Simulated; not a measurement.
# Dy2N2, PBE: a self-consistent calculation at fixed positions

Program: an electronic-structure code (development build), plane waves with its own PAW datasets. The cell is strained, with displaced atoms. It was generated, and needn't be a real material.

## Input

Lengths are in Å, energies in eV and positions fractional. Keys for the starting density, mixing and convergence are left out.

```yaml
crystal:
  lattice:
    - [-2.377244, 4.951016, 2.431228]
    - [2.419128, 0.025426, 2.422259]
    - [2.416946, 2.481555, 0.027608]
  atoms:
    - { symbol: Dy, position: [0.979599, 0.986823, 0.988845] }
    - { symbol: Dy, position: [0.501213, 0.450303, 0.136259] }
    - { symbol: "N", position: [0.255713, 0.773176, 0.49248] }
    - { symbol: "N", position: [0.738864, 0.295686, 0.518644] }
kpoints:
  mp_grid: { grid: [3, 6, 6], shift: [0.5, 0.0, 0.5] }
magnetization:
  spin_polarized: false
scf:
  occupations: { method: fermi_dirac }
  lower_state_search: "off"
hamiltonian:
  pseudopotentials: { kind: paw }
  xc: pbe
basis:
  ecutwfc: 420
```

## Result

- Free energy: -21976.4611 eV per cell, -5494.1153 eV per atom (its zero depends on the PAW datasets)
- Energy extrapolated to zero smearing: -21975.8267 eV per cell
- Valence electrons: 50
- k-points at the start of the run: 54
- Spin: not polarised

Electrons near each atom are the smooth valence density's integral over a sphere (radii in Å: Dy 1.40, N 1.02). The spheres may overlap, only waves up to 11 Å⁻¹ are summed, and the values aren't ionic charges.

| Atom | Electrons |
|---|---|
| Dy 1 | 18.08 |
| Dy 2 | 18.24 |
| N 3 | 4.79 |
| N 4 | 4.89 |

Long-wave Fourier components of the smooth valence density, as its integral over the cell times exp(-iG·r), in electrons:

| h k l | d, Å | Re | Im |
|---|---|---|---|
| 1 0 0 | 5.603 | -0.64 | 2.30 |
| 1 0 1 | 2.960 | 3.95 | 12.0 |
| 0 1 1 | 2.928 | 2.69 | 8.09 |
| 0 1 0 | 2.909 | 0.06 | -2.69 |
| 1 1 1 | 2.834 | 15.6 | -1.44 |
| 2 0 0 | 2.801 | 17.1 | 2.65 |
| 1 -1 0 | 2.795 | 17.1 | -4.75 |
| 0 0 1 | 2.791 | 13.3 | -8.02 |
| 2 0 1 | 2.472 | 23.0 | -4.77 |
| 1 1 0 | 2.410 | 25.8 | 4.22 |
| 1 -1 -1 | 2.407 | 24.9 | 6.57 |
| 2 1 1 | 2.258 | 0.51 | 9.22 |
| 2 -1 0 | 2.228 | 1.25 | 5.02 |
| 1 0 -1 | 2.202 | 3.88 | -6.66 |

This state isn't known to be the ground state.
